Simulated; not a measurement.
# B3NaBa4N6, PBE: a self-consistent calculation at fixed positions

Program: an electronic-structure code (development build), plane waves with its own PAW datasets. The cell matches entry 8103444 of the Crystallography Open Database, at 1.012 times its volume per atom.

## Input

Lengths are in Å, energies in eV and positions fractional. Keys for the starting density, mixing and convergence are left out.

```yaml
crystal:
  lattice:
    - [-3.973847, 3.973847, 3.973847]
    - [3.973847, -3.973847, 3.973847]
    - [3.973847, 3.973847, -3.973847]
  atoms:
    - { symbol: B, position: [0.0, 0.5, 0.5] }
    - { symbol: B, position: [0.5, 0.0, 0.5] }
    - { symbol: B, position: [0.5, 0.5, 0.0] }
    - { symbol: Na, position: [0.0, 0.0, 0.0] }
    - { symbol: Ba, position: [0.5, 0.5, 0.5] }
    - { symbol: Ba, position: [0.5, 0.0, 0.0] }
    - { symbol: Ba, position: [0.0, 0.0, 0.5] }
    - { symbol: Ba, position: [0.0, 0.5, 0.0] }
    - { symbol: "N", position: [0.0, 0.3311, 0.3311] }
    - { symbol: "N", position: [0.3311, 0.0, 0.3311] }
    - { symbol: "N", position: [0.0, 0.6689, 0.6689] }
    - { symbol: "N", position: [0.6689, 0.0, 0.6689] }
    - { symbol: "N", position: [0.3311, 0.3311, 0.0] }
    - { symbol: "N", position: [0.6689, 0.6689, 0.0] }
kpoints:
  mp_grid: { grid: [3, 3, 3], shift: [0.0, 0.0, 0.0] }
magnetization:
  spin_polarized: false
scf:
  occupations: { method: fermi_dirac }
  lower_state_search: "off"
hamiltonian:
  pseudopotentials: { kind: paw }
  xc: pbe
basis:
  ecutwfc: 420
```

## Result

- Free energy: -28070.1152 eV per cell, -2005.0082 eV per atom (its zero depends on the PAW datasets)
- Energy extrapolated to zero smearing: -28070.1152 eV per cell
- Valence electrons: 88
- k-points at the start of the run: 4
- Spin: not polarised

Electrons near each atom are the smooth valence density's integral over a sphere (radii in Å: B 1.15, Na 1.40, Ba 1.40, N 1.02). The spheres may overlap, only waves up to 11 Å⁻¹ are summed, and the values aren't ionic charges.

| Atom | Electrons |
|---|---|
| B 1 | 4.41 |
| B 2 | 4.41 |
| B 3 | 4.41 |
| Na 4 | 8.32 |
| Ba 5 | 7.39 |
| Ba 6 | 7.39 |
| Ba 7 | 7.39 |
| Ba 8 | 7.39 |
| N 9 | 5.05 |
| N 10 | 5.05 |
| N 11 | 5.05 |
| N 12 | 5.05 |
| N 13 | 5.05 |
| N 14 | 5.05 |

Long-wave Fourier components of the smooth valence density, as its integral over the cell times exp(-iG·r), in electrons:

| h k l | d, Å | Re | Im |
|---|---|---|---|
| 1 0 0 | 5.620 | 5.99 | 0.00 |
| 0 0 1 | 5.620 | 5.99 | 0.00 |
| 0 1 0 | 5.620 | 5.99 | 0.00 |
| 0 1 -1 | 5.620 | 5.99 | 0.00 |
| 1 0 -1 | 5.620 | 5.99 | 0.00 |
| 1 -1 0 | 5.620 | 5.99 | 0.00 |
| 1 1 -1 | 3.974 | 4.47 | 0.00 |
| 1 -1 1 | 3.974 | 4.47 | 0.00 |
| 1 -1 -1 | 3.974 | 4.47 | 0.00 |
| 1 0 1 | 3.245 | -6.01 | 0.00 |
| 1 1 0 | 3.245 | -6.01 | 0.00 |
| 0 1 1 | 3.245 | -6.01 | 0.00 |
| 0 1 -2 | 3.245 | -6.01 | 0.00 |
| 0 2 -1 | 3.245 | -6.01 | 0.00 |

This state isn't known to be the ground state.
